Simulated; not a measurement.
# IrEr, a composed functional: a self-consistent calculation at fixed positions

Program: an electronic-structure code (development build), plane waves with its own PAW datasets. The cell is a known structure type with other elements put in, then strained and with its atoms displaced. It was generated, and needn't be a real material.

## Input

Lengths are in Å, energies in eV and positions fractional. Keys for the starting density, mixing and convergence are left out.

```yaml
crystal:
  lattice:
    - [3.665514, 0.004905, -0.005298]
    - [0.004905, 3.657617, -0.00079]
    - [-0.005298, -0.00079, 3.65776]
  atoms:
    - { symbol: Ir, position: [0.020151, 0.022886, 0.989851] }
    - { symbol: Er, position: [0.478206, 0.464294, 0.497044] }
kpoints:
  mp_grid: { grid: [5, 5, 5], shift: [0.5, 0.5, 0.5] }
magnetization:
  spin_polarized: false
scf:
  occupations: { method: cold, width: 0.1491 }
  lower_state_search: "off"
hamiltonian:
  pseudopotentials: { kind: paw }
  xc: { exchange: { slater: 0.16, b88: 0.84 }, correlation: pbesol }
basis:
  ecutwfc: 420
```

## Result

- Free energy: -24003.8836 eV per cell, -12001.9418 eV per atom (its zero depends on the PAW datasets)
- Energy extrapolated to zero smearing: -24003.8897 eV per cell
- Valence electrons: 39
- k-points at the start of the run: 63
- Spin: not polarised

Electrons near each atom are the smooth valence density's integral over a sphere (radii in Å: Ir 1.40, Er 1.40). The spheres may overlap, only waves up to 11 Å⁻¹ are summed, and the values aren't ionic charges.

| Atom | Electrons |
|---|---|
| Ir 1 | 15.69 |
| Er 2 | 19.96 |

Long-wave Fourier components of the smooth valence density, as the integral over the cell of the density times exp(-iG·r), in electrons:

| h k l | d, Å | Re | Im |
|---|---|---|---|
| 1 0 0 | 3.666 | -4.41 | -3.75 |
| 0 0 1 | 3.658 | -4.48 | 0.46 |
| 0 1 0 | 3.658 | -4.18 | -5.36 |
| 1 0 -1 | 2.593 | 21.3 | -0.06 |
| 1 1 0 | 2.593 | 20.4 | 2.35 |
| 0 1 -1 | 2.587 | 21.0 | 0.92 |
| 0 1 1 | 2.586 | 21.1 | 2.46 |
| 1 -1 0 | 2.586 | 21.5 | -0.99 |
| 1 0 1 | 2.585 | 21.3 | 1.49 |
| 1 1 -1 | 2.118 | -4.41 | -5.73 |
| 1 -1 -1 | 2.113 | -4.64 | 0.87 |
| 1 1 1 | 2.113 | -4.06 | -5.33 |
| 1 -1 1 | 2.110 | -4.69 | 1.25 |
| 2 0 0 | 1.833 | 13.5 | 1.29 |

This state isn't known to be the ground state. Spin polarisation was switched off, and a magnetic state may lie much lower.
